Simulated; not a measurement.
# S4Al2Cd, PBE: a self-consistent calculation at fixed positions

Program: an electronic-structure code (development build), plane waves with its own PAW datasets. The cell is a known structure type with other elements put in, then strained and with its atoms displaced. It was generated, and needn't be a real material.

## Input

Lengths are in Å, energies in eV and positions fractional. Keys for the starting density, mixing and convergence are left out.

```yaml
crystal:
  lattice:
    - [-0.035978, 5.660273, -0.131904]
    - [5.190599, -0.035978, 0.076098]
    - [2.506602, 2.93471, -5.287725]
  atoms:
    - { symbol: S, position: [0.424869, 0.406677, 0.732876] }
    - { symbol: S, position: [0.605729, 0.137709, 0.270599] }
    - { symbol: S, position: [0.864765, 0.85119, 0.728425] }
    - { symbol: S, position: [0.149917, 0.593785, 0.236656] }
    - { symbol: Al, position: [0.753458, 0.268416, 0.505392] }
    - { symbol: Al, position: [0.4948, 0.494526, 0.003867] }
    - { symbol: Cd, position: [0.003722, 0.005091, 0.999608] }
kpoints:
  mp_grid: { grid: [4, 4, 4], shift: [0.5, 0.5, 0.5] }
magnetization:
  spin_polarized: false
scf:
  occupations: { method: fermi_dirac, width: 0.0172 }
  lower_state_search: "off"
hamiltonian:
  pseudopotentials: { kind: paw }
  xc: pbe
basis:
  ecutwfc: 420
```

## Result

- Free energy: -12943.7963 eV per cell, -1849.1138 eV per atom (its zero depends on the PAW datasets)
- Energy extrapolated to zero smearing: -12943.7963 eV per cell
- Valence electrons: 50
- k-points at the start of the run: 32
- Spin: not polarised

Electrons near each atom are the smooth valence density's integral over a sphere (radii in Å: S 1.32, Al 1.40, Cd 1.40). The spheres may overlap, only waves up to 11 Å⁻¹ are summed, and the values aren't ionic charges.

| Atom | Electrons |
|---|---|
| S 1 | 5.58 |
| S 2 | 5.43 |
| S 3 | 5.41 |
| S 4 | 5.58 |
| Al 5 | 2.51 |
| Al 6 | 2.78 |
| Cd 7 | 18.78 |

Long-wave Fourier components of the smooth valence density, as its integral over the cell times exp(-iG·r), in electrons:

| h k l | d, Å | Re | Im |
|---|---|---|---|
| 0 0 1 | 5.254 | 15.9 | 0.05 |
| 1 0 1 | 5.079 | 13.8 | -2.96 |
| 1 0 0 | 4.886 | 13.4 | 1.49 |
| 0 1 0 | 4.704 | 13.2 | -1.71 |
| 0 1 1 | 4.602 | 12.7 | 1.01 |
| 1 -1 0 | 3.847 | 15.6 | -0.13 |
| 1 1 1 | 3.800 | 15.7 | -0.30 |
| 1 -1 1 | 3.184 | 15.6 | 12.0 |
| 1 1 2 | 3.095 | 15.2 | -11.5 |
| 1 1 0 | 3.063 | 15.2 | 9.90 |
| 1 0 2 | 3.042 | 13.8 | -0.89 |
| 1 -1 -1 | 3.030 | 13.0 | -10.2 |
| 0 1 -1 | 2.941 | 13.7 | 0.20 |
| 1 0 -1 | 2.918 | 14.5 | -0.96 |

This state isn't known to be the ground state.
